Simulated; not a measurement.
# Zn2CuAs2O8, PBEsol: a self-consistent calculation at fixed positions

Program: an electronic-structure code (development build), plane waves with its own PAW datasets. The cell matches entry 9008119 of the Crystallography Open Database, at 1.017 times its volume per atom.

## Input

Lengths are in Å, energies in eV and positions fractional. Keys for the starting density, mixing and convergence are left out.

```yaml
crystal:
  lattice:
    - [5.11819, 0.0, 0.0]
    - [0.473468, 6.770853, 0.0]
    - [-2.039453, -1.77192, 4.593792]
  atoms:
    - { symbol: Zn, position: [0.2332, 0.1855, 0.742] }
    - { symbol: Zn, position: [0.7668, 0.8145, 0.258] }
    - { symbol: Cu, position: [0.5, 0.5, 0.5] }
    - { symbol: As, position: [0.8607, 0.2785, 0.136] }
    - { symbol: As, position: [0.1393, 0.7215, 0.864] }
    - { symbol: O, position: [0.18, 0.342, 0.123] }
    - { symbol: O, position: [0.82, 0.658, 0.877] }
    - { symbol: O, position: [0.892, 0.116, 0.339] }
    - { symbol: O, position: [0.108, 0.884, 0.661] }
    - { symbol: O, position: [0.65, 0.163, 0.755] }
    - { symbol: O, position: [0.35, 0.837, 0.245] }
    - { symbol: O, position: [0.748, 0.527, 0.283] }
    - { symbol: O, position: [0.252, 0.473, 0.717] }
kpoints:
  mp_grid: { grid: [4, 3, 4], shift: [0.0, 0.0, 0.0] }
magnetization:
  spin_polarized: false
scf:
  occupations: { method: fermi_dirac }
  lower_state_search: "off"
hamiltonian:
  pseudopotentials: { kind: paw }
  xc: pbesol
basis:
  ecutwfc: 420
```

## Result

- Free energy: -27257.7723 eV per cell, -2096.7517 eV per atom (its zero depends on the PAW datasets)
- Energy extrapolated to zero smearing: -27257.7137 eV per cell
- Valence electrons: 121
- k-points at the start of the run: 26
- Spin: not polarised

Electrons near each atom are the smooth valence density's integral over a sphere (radii in Å: Zn 1.40, Cu 1.40, As 1.40, O 0.95). The spheres may overlap, only waves up to 11 Å⁻¹ are summed, and the values aren't ionic charges.

| Atom | Electrons |
|---|---|
| Zn 1 | 11.51 |
| Zn 2 | 11.51 |
| Cu 3 | 18.52 |
| As 4 | 15.89 |
| As 5 | 15.89 |
| O 6 | 5.72 |
| O 7 | 5.72 |
| O 8 | 5.70 |
| O 9 | 5.70 |
| O 10 | 5.60 |
| O 11 | 5.60 |
| O 12 | 5.72 |
| O 13 | 5.72 |

Long-wave Fourier components of the smooth valence density, as its integral over the cell times exp(-iG·r), in electrons:

| h k l | d, Å | Re | Im |
|---|---|---|---|
| 0 1 0 | 6.317 | -16.8 | 0.00 |
| 1 0 0 | 4.714 | 7.40 | 0.00 |
| 0 0 1 | 4.594 | -1.68 | 0.00 |
| 0 1 -1 | 4.581 | 8.18 | 0.00 |
| 1 0 -1 | 4.192 | -8.63 | 0.00 |
| 1 1 -1 | 4.003 | 4.89 | 0.00 |
| 1 -1 0 | 3.928 | 12.9 | 0.00 |
| 1 1 0 | 3.644 | 15.9 | 0.00 |
| 0 1 1 | 3.207 | 6.49 | 0.00 |
| 0 2 -1 | 3.194 | -52.8 | 0.00 |
| 0 2 0 | 3.159 | -14.1 | 0.00 |
| 1 -1 -1 | 3.138 | -42.5 | 0.00 |
| 1 2 -1 | 2.911 | 15.4 | 0.00 |
| 1 -1 1 | 2.853 | -7.15 | 0.00 |

This state isn't known to be the ground state.
